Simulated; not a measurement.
# V2LuGe2, r2SCANh: a self-consistent calculation at fixed positions

Program: an electronic-structure code (development build), plane waves with its own PAW datasets. The cell is a known structure type with other elements put in, at an estimated volume. It was generated, and needn't be a real material.

## Input

Lengths are in Å, energies in eV and positions fractional. Keys for the starting density, mixing and convergence are left out.

```yaml
crystal:
  lattice:
    - [4.168694, 0.0, 0.0]
    - [-2.084347, 3.610199, 0.0]
    - [0.0, 0.0, 6.628824]
  atoms:
    - { symbol: V, position: [0.3333, 0.6667, 0.6415], spin: 2.0 }
    - { symbol: V, position: [0.6667, 0.3333, 0.3585], spin: 2.0 }
    - { symbol: Lu, position: [0.0, 0.0, 0.0] }
    - { symbol: Ge, position: [0.3333, 0.6667, 0.25137] }
    - { symbol: Ge, position: [0.6667, 0.3333, 0.74863] }
kpoints:
  mp_grid: { grid: [3, 3, 2], shift: [0, 0, 0] }
magnetization:
  spin_polarized: true
scf:
  occupations: { method: fermi_dirac }
hamiltonian:
  pseudopotentials: { kind: paw }
  xc: r2scanh
basis:
  ecutwfc: 500
```

## Result

The hybrid ran on the mesh above. Its free energy and density were then corrected to a 5×5×3 mesh, by adding the change that an r2SCAN run showed between the two meshes.

- Free energy: -29181.1886 eV per cell, -5836.2377 eV per atom (its zero depends on the PAW datasets)
- Valence electrons: 79
- Spin: collinear
- Total spin moment of the cell: about 5.0 μB

Electrons near each atom are the smooth valence density's integral over a sphere (radii in Å: V 1.40, Lu 1.40, Ge 1.40). The spheres may overlap, only waves up to 11 Å⁻¹ are summed, and the values aren't ionic charges. The spin moments are the program's own, from other spheres that don't overlap.

| Atom | Electrons | Spin moment, μB |
|---|---|---|
| V 1 | 12.12 | 2.20 |
| V 2 | 12.12 | 2.20 |
| Lu 3 | 22.76 | 0.00 |
| Ge 4 | 13.36 | -0.17 |
| Ge 5 | 13.36 | -0.17 |

Long-wave Fourier components of the smooth valence density, as its integral over the cell times exp(-iG·r), in electrons:

| h k l | d, Å | Re | Im |
|---|---|---|---|
| 0 0 1 | 6.629 | 7.77 | 0.00 |
| 0 1 0 | 3.610 | -1.26 | -0.02 |
| 1 0 0 | 3.610 | -1.26 | -0.02 |
| 1 -1 0 | 3.610 | -1.28 | 0.00 |
| 0 0 2 | 3.314 | -6.32 | 0.00 |
| 0 1 1 | 3.171 | 29.0 | 0.01 |
| 0 1 -1 | 3.171 | 17.4 | 0.02 |
| 1 0 1 | 3.171 | 17.4 | 0.02 |
| 1 0 -1 | 3.171 | 29.0 | 0.01 |
| 1 -1 1 | 3.171 | 29.0 | 0.00 |
| 1 -1 -1 | 3.171 | 17.4 | 0.00 |
| 0 1 2 | 2.442 | 36.5 | 0.01 |
| 0 1 -2 | 2.442 | 13.3 | -0.02 |
| 1 0 2 | 2.442 | 13.3 | -0.02 |

This state isn't known to be the ground state.
